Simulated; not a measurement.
# TbRu3B2, r2SCAN: a self-consistent calculation at fixed positions

Program: an electronic-structure code (development build), plane waves with its own PAW datasets. The cell matches entry 1510821 of the Crystallography Open Database, at 1.003 times its volume per atom.

## Input

Lengths are in Å, energies in eV and positions fractional. Keys for the starting density, mixing and convergence are left out.

```yaml
crystal:
  lattice:
    - [5.50083241, 0.0, 0.0]
    - [-2.7504162, 4.76386101, 0.0]
    - [0.0, 0.0, 3.01319482]
  atoms:
    - { symbol: Tb, position: [0.0, 0.0, 0.0] }
    - { symbol: Ru, position: [0.5, 0.0, 0.5] }
    - { symbol: Ru, position: [0.5, 0.5, 0.5] }
    - { symbol: Ru, position: [0.0, 0.5, 0.5] }
    - { symbol: B, position: [0.3333, 0.6667, 0.0] }
    - { symbol: B, position: [0.6666, 0.3333, 0.0] }
kpoints:
  mp_grid: { grid: [4, 4, 6], shift: [0.0, 0.0, 0.0] }
magnetization:
  spin_polarized: true
scf:
  occupations: { method: fermi_dirac }
hamiltonian:
  pseudopotentials: { kind: paw }
  xc: r2scan
basis:
  ecutwfc: 500
```

## Result

- Free energy: -27945.2847 eV per cell, -4657.5474 eV per atom (its zero depends on the PAW datasets)
- Energy extrapolated to zero smearing: -27945.2062 eV per cell
- Valence electrons: 73
- k-points at the start of the run: 52 (the crystal's symmetry wasn't imposed)
- Spin: collinear
- Total spin moment of the cell: about 5.8 μB

Electrons near each atom are the smooth valence density's integral over a sphere (radii in Å: Tb 1.40, Ru 1.40, B 1.15). The spheres may overlap, only waves up to 11 Å⁻¹ are summed, and the values aren't ionic charges. The spin moments are the program's own, from other spheres that don't overlap.

| Atom | Electrons | Spin moment, μB |
|---|---|---|
| Tb 1 | 16.80 | 6.10 |
| Ru 2 | 15.55 | -0.10 |
| Ru 3 | 15.55 | -0.10 |
| Ru 4 | 15.55 | -0.10 |
| B 5 | 3.16 | 0.00 |
| B 6 | 3.16 | 0.00 |

Long-wave Fourier components of the smooth valence density, as its integral over the cell times exp(-iG·r), in electrons:

| h k l | d, Å | Re | Im |
|---|---|---|---|
| 0 1 0 | 4.764 | -0.08 | 0.00 |
| 1 0 0 | 4.764 | -0.08 | 0.00 |
| 1 -1 0 | 4.764 | -0.08 | 0.00 |
| 0 0 1 | 3.013 | -14.8 | 0.00 |
| 1 1 0 | 2.750 | 3.99 | 0.00 |
| 1 -2 0 | 2.750 | 3.99 | 0.00 |
| 2 -1 0 | 2.750 | 3.99 | 0.00 |
| 0 1 1 | 2.547 | 17.1 | 0.00 |
| 0 1 -1 | 2.547 | 17.1 | 0.00 |
| 1 0 1 | 2.547 | 17.1 | 0.00 |
| 1 0 -1 | 2.547 | 17.1 | 0.00 |
| 1 -1 1 | 2.547 | 17.1 | 0.00 |
| 1 -1 -1 | 2.547 | 17.1 | 0.00 |
| 0 2 0 | 2.382 | 30.8 | 0.00 |

This state isn't known to be the ground state. An open f shell has many self-consistent states, and a run often ends in a higher one.
